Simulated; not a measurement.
# Zr2Fe2Cl12F, PBE: a self-consistent calculation at fixed positions

Program: an electronic-structure code (development build), plane waves with its own PAW datasets. The cell is a crystal's, with a point defect. It was generated, and needn't be a real material.

## Input

Lengths are in Å, energies in eV and positions fractional. Keys for the starting density, mixing and convergence are left out.

```yaml
crystal:
  lattice:
    - [3.094475, 5.407088, 0.035061]
    - [-3.143247, 5.435247, 0.032562]
    - [0.004688, 0.073239, 11.651391]
  atoms:
    - { symbol: Zr, position: [0.679218, 0.663797, 0.739571] }
    - { symbol: Zr, position: [0.344514, 0.321682, 0.25507] }
    - { symbol: Fe, position: [0.021633, 0.991465, 0.740688] }
    - { symbol: Fe, position: [0.002624, 0.99971, 0.260844] }
    - { symbol: Cl, position: [0.31772, 0.992873, 0.640797] }
    - { symbol: Cl, position: [0.679082, 0.341031, 0.636471] }
    - { symbol: Cl, position: [0.959182, 0.684759, 0.620804] }
    - { symbol: Cl, position: [0.692676, 0.977438, 0.871181] }
    - { symbol: Cl, position: [0.978591, 0.330708, 0.875398] }
    - { symbol: Cl, position: [0.329582, 0.663595, 0.867662] }
    - { symbol: Cl, position: [0.685157, 0.014469, 0.372207] }
    - { symbol: Cl, position: [0.290413, 0.697203, 0.364628] }
    - { symbol: Cl, position: [0.019537, 0.310971, 0.368501] }
    - { symbol: Cl, position: [0.297731, 0.044045, 0.135151] }
    - { symbol: Cl, position: [0.002775, 0.687629, 0.123718] }
    - { symbol: Cl, position: [0.658833, 0.317221, 0.132009] }
    - { symbol: F, position: [0.305957, 0.29957, 0.506773] }
kpoints:
  mp_grid: { grid: [4, 4, 2], shift: [0.0, 0.5, 0.5] }
magnetization:
  spin_polarized: false
scf:
  occupations: { method: fermi_dirac }
  lower_state_search: "off"
hamiltonian:
  pseudopotentials: { kind: paw }
  xc: pbe
basis:
  ecutwfc: 420
```

## Result

- Free energy: -31107.4040 eV per cell, -1829.8473 eV per atom (its zero depends on the PAW datasets)
- Energy extrapolated to zero smearing: -31107.2310 eV per cell
- Valence electrons: 147
- k-points at the start of the run: 16
- Spin: not polarised

Electrons near each atom are the smooth valence density's integral over a sphere (radii in Å: Zr 1.40, Fe 1.40, Cl 1.28, F 0.96). The spheres may overlap, only waves up to 11 Å⁻¹ are summed, and the values aren't ionic charges.

| Atom | Electrons |
|---|---|
| Zr 1 | 10.12 |
| Zr 2 | 10.01 |
| Fe 3 | 15.38 |
| Fe 4 | 15.56 |
| Cl 5 | 6.30 |
| Cl 6 | 6.25 |
| Cl 7 | 6.28 |
| Cl 8 | 6.19 |
| Cl 9 | 6.18 |
| Cl 10 | 6.18 |
| Cl 11 | 6.25 |
| Cl 12 | 6.27 |
| Cl 13 | 6.24 |
| Cl 14 | 6.25 |
| Cl 15 | 6.16 |
| Cl 16 | 6.23 |
| F 17 | 6.60 |

Long-wave Fourier components of the smooth valence density, as its integral over the cell times exp(-iG·r), in electrons:

| h k l | d, Å | Re | Im |
|---|---|---|---|
| 0 0 1 | 11.651 | -9.42 | 0.24 |
| 0 0 2 | 5.825 | -45.6 | -0.69 |
| 0 1 0 | 5.428 | 20.3 | -6.36 |
| 1 1 0 | 5.421 | 15.8 | 3.66 |
| 1 0 0 | 5.386 | 21.2 | -6.92 |
| 1 1 1 | 4.939 | 22.2 | -3.75 |
| 0 1 1 | 4.930 | -17.9 | 2.88 |
| 0 1 -1 | 4.910 | 17.7 | 7.37 |
| 1 0 1 | 4.902 | -15.5 | 5.35 |
| 1 1 -1 | 4.891 | -14.0 | -1.73 |
| 1 0 -1 | 4.876 | 16.3 | 6.12 |
| 1 1 2 | 3.993 | -25.4 | 8.66 |
| 0 1 2 | 3.982 | -21.1 | -4.33 |
| 1 0 2 | 3.968 | -17.5 | -1.67 |

This state isn't known to be the ground state.
